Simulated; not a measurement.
# SbCdPt, PBE: a self-consistent calculation at fixed positions

Program: an electronic-structure code (development build), plane waves with its own PAW datasets. The cell is a known structure type with other elements put in, then strained and with its atoms displaced. It was generated, and needn't be a real material.

## Input

Lengths are in Å, energies in eV and positions fractional. Keys for the starting density, mixing and convergence are left out.

```yaml
crystal:
  lattice:
    - [-0.000262, 2.965501, 3.080409]
    - [2.882269, 0.030953, 3.049195]
    - [2.951137, 3.003155, -0.037915]
  atoms:
    - { symbol: Sb, position: [0.971448, 0.994672, 0.036879] }
    - { symbol: Cd, position: [0.47777, 0.524341, 0.505287] }
    - { symbol: Pt, position: [0.254067, 0.246613, 0.252894] }
kpoints:
  mp_grid: { grid: [5, 5, 5], shift: [0.0, 0.0, 0.0] }
magnetization:
  spin_polarized: false
scf:
  occupations: { method: fermi_dirac }
  lower_state_search: "off"
hamiltonian:
  pseudopotentials: { kind: paw }
  xc: pbe
basis:
  ecutwfc: 420
```

## Result

- Free energy: -27261.2690 eV per cell, -9087.0897 eV per atom (its zero depends on the PAW datasets)
- Energy extrapolated to zero smearing: -27261.2561 eV per cell
- Valence electrons: 53
- k-points at the start of the run: 63
- Spin: not polarised

Electrons near each atom are the smooth valence density's integral over a sphere (radii in Å: Sb 1.40, Cd 1.40, Pt 1.40). The spheres may overlap, only waves up to 11 Å⁻¹ are summed, and the values aren't ionic charges.

| Atom | Electrons |
|---|---|
| Sb 1 | 13.50 |
| Cd 2 | 19.24 |
| Pt 3 | 17.60 |

Long-wave Fourier components of the smooth valence density, as its integral over the cell times exp(-iG·r), in electrons:

| h k l | d, Å | Re | Im |
|---|---|---|---|
| 0 0 1 | 3.506 | -5.29 | -14.2 |
| 1 1 1 | 3.448 | -4.51 | 12.7 |
| 1 0 0 | 3.445 | -5.14 | -12.5 |
| 0 1 0 | 3.398 | -4.35 | -9.57 |
| 1 1 0 | 3.083 | 11.4 | 1.79 |
| 1 0 1 | 2.968 | 11.3 | 1.44 |
| 0 1 1 | 2.916 | 10.9 | -4.19 |
| 1 0 -1 | 2.143 | 22.8 | 4.19 |
| 0 1 -1 | 2.140 | 23.1 | 0.73 |
| 2 1 1 | 2.136 | 23.2 | 1.59 |
| 1 1 2 | 2.105 | 22.7 | -2.59 |
| 1 2 1 | 2.095 | 22.6 | -1.86 |
| 1 -1 0 | 2.056 | 21.7 | 3.31 |
| 1 1 -1 | 1.860 | -3.50 | -3.35 |

This state isn't known to be the ground state.
